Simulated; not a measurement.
# Zn2Pd2, ωPBEh: a self-consistent calculation at fixed positions

Program: an electronic-structure code (development build), plane waves with its own PAW datasets. The cell matches entry 1538775 of the Crystallography Open Database, at 1.001 times its volume per atom.

## Input

Lengths are in Å, energies in eV and positions fractional. Keys for the starting density, mixing and convergence are left out.

```yaml
crystal:
  lattice:
    - [4.101682, 0.0, 0.0]
    - [0.0, 4.101682, 0.0]
    - [0.0, 0.0, 3.347373]
  atoms:
    - { symbol: Zn, position: [0.0, 0.5, 0.5] }
    - { symbol: Zn, position: [0.5, 0.0, 0.5] }
    - { symbol: Pd, position: [0.0, 0.0, 0.0] }
    - { symbol: Pd, position: [0.5, 0.5, 0.0] }
kpoints:
  mp_grid: { grid: [3, 3, 4], shift: [0, 0, 0] }
magnetization:
  spin_polarized: false
scf:
  occupations: { method: fermi_dirac }
hamiltonian:
  pseudopotentials: { kind: paw }
  xc: wpbeh
basis:
  ecutwfc: 420
```

## Result

The hybrid ran on the mesh above. Its free energy and density were then corrected to a 5×5×5 mesh, by adding the change that a PBE run showed between the two meshes.

- Free energy: -20586.8403 eV per cell, -5146.7101 eV per atom (its zero depends on the PAW datasets)
- Valence electrons: 60
- k-points at the start of the run: 9
- Spin: not polarised

Electrons near each atom are the smooth valence density's integral over a sphere (radii in Å: Zn 1.40, Pd 1.40). The spheres may overlap, only waves up to 11 Å⁻¹ are summed, and the values aren't ionic charges.

| Atom | Electrons |
|---|---|
| Zn 1 | 11.44 |
| Zn 2 | 11.44 |
| Pd 3 | 17.52 |
| Pd 4 | 17.52 |

Long-wave Fourier components of the smooth valence density, as its integral over the cell times exp(-iG·r), in electrons:

| h k l | d, Å | Re | Im |
|---|---|---|---|
| 0 0 1 | 3.347 | 7.45 | 0.00 |
| 1 1 0 | 2.900 | 6.14 | 0.00 |
| 1 -1 0 | 2.900 | 6.14 | 0.00 |
| 1 1 1 | 2.192 | 30.6 | 0.00 |
| 1 1 -1 | 2.192 | 30.6 | 0.00 |
| 1 -1 1 | 2.192 | 30.6 | 0.00 |
| 1 -1 -1 | 2.192 | 30.6 | 0.00 |
| 0 2 0 | 2.051 | 28.5 | 0.00 |
| 2 0 0 | 2.051 | 28.5 | 0.00 |
| 0 2 1 | 1.749 | 0.39 | 0.00 |
| 0 2 -1 | 1.749 | 0.39 | 0.00 |
| 2 0 1 | 1.749 | 0.39 | 0.00 |
| 2 0 -1 | 1.749 | 0.39 | 0.00 |
| 0 0 2 | 1.674 | 21.8 | 0.00 |

This state isn't known to be the ground state.
